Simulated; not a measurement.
# SbYb4, r2SCAN: a self-consistent calculation at fixed positions

Program: an electronic-structure code (development build), plane waves with its own PAW datasets. The system is an isolated atom, molecule or cluster in a periodic box.

## Input

Lengths are in Å, energies in eV and positions fractional. Keys for the starting density, mixing and convergence are left out.

```yaml
crystal:
  lattice:
    - [14.912987, 0.0, 0.0]
    - [0.0, 14.900681, 0.0]
    - [0.0, 0.0, 15.154946]
  atoms:
    - { symbol: Sb, position: [0.548286595, 0.533065186, 0.5010442] }
    - { symbol: Yb, position: [0.55874748, 0.631248762, 0.637435568] }
    - { symbol: Yb, position: [0.368446934, 0.501670865, 0.469870375] }
    - { symbol: Yb, position: [0.631553066, 0.368751238, 0.532933834] }
    - { symbol: Yb, position: [0.627615844, 0.608372337, 0.362564432] }
kpoints:
  mp_grid: { grid: [1, 1, 1], shift: [0.0, 0.0, 0.0] }
magnetization:
  spin_polarized: false
scf:
  occupations: { method: cold, width: 0.0132 }
  lower_state_search: standard
hamiltonian:
  pseudopotentials: { kind: paw }
  xc: r2scan
basis:
  ecutwfc: 500
```

## Result

- Free energy: -61714.5165 eV per cell, -12342.9033 eV per atom (its zero depends on the PAW datasets)
- Energy extrapolated to zero smearing: -61714.5156 eV per cell
- Valence electrons: 111
- k-points at the start of the run: 1
- Spin: not polarised

Electrons near each atom are the smooth valence density's integral over a sphere (radii in Å: Sb 1.40, Yb 1.40). The spheres may overlap, only waves up to 11 Å⁻¹ are summed, and the values aren't ionic charges.

| Atom | Electrons |
|---|---|
| Sb 1 | 13.64 |
| Yb 2 | 22.14 |
| Yb 3 | 22.01 |
| Yb 4 | 22.01 |
| Yb 5 | 22.06 |

Long-wave Fourier components of the smooth valence density, as its integral over the cell times exp(-iG·r), in electrons:

| h k l | d, Å | Re | Im |
|---|---|---|---|
| 0 0 1 | 15.155 | -91.3 | 0.42 |
| 1 0 0 | 14.913 | -83.9 | 29.6 |
| 0 1 0 | 14.901 | -87.9 | 17.9 |
| 1 0 1 | 10.630 | 68.2 | -24.8 |
| 1 0 -1 | 10.630 | 68.9 | -15.9 |
| 0 1 1 | 10.625 | 75.4 | -4.31 |
| 0 1 -1 | 10.625 | 72.0 | -9.79 |
| 1 1 0 | 10.541 | 61.8 | -34.4 |
| 1 -1 0 | 10.541 | 71.1 | 0.07 |
| 1 1 1 | 8.653 | -54.3 | 25.7 |
| 1 1 -1 | 8.653 | -58.1 | 12.3 |
| 1 -1 1 | 8.653 | -56.5 | -2.60 |
| 1 -1 -1 | 8.653 | -52.9 | 7.02 |
| 0 0 2 | 7.577 | 47.9 | -0.94 |

This state isn't known to be the ground state.
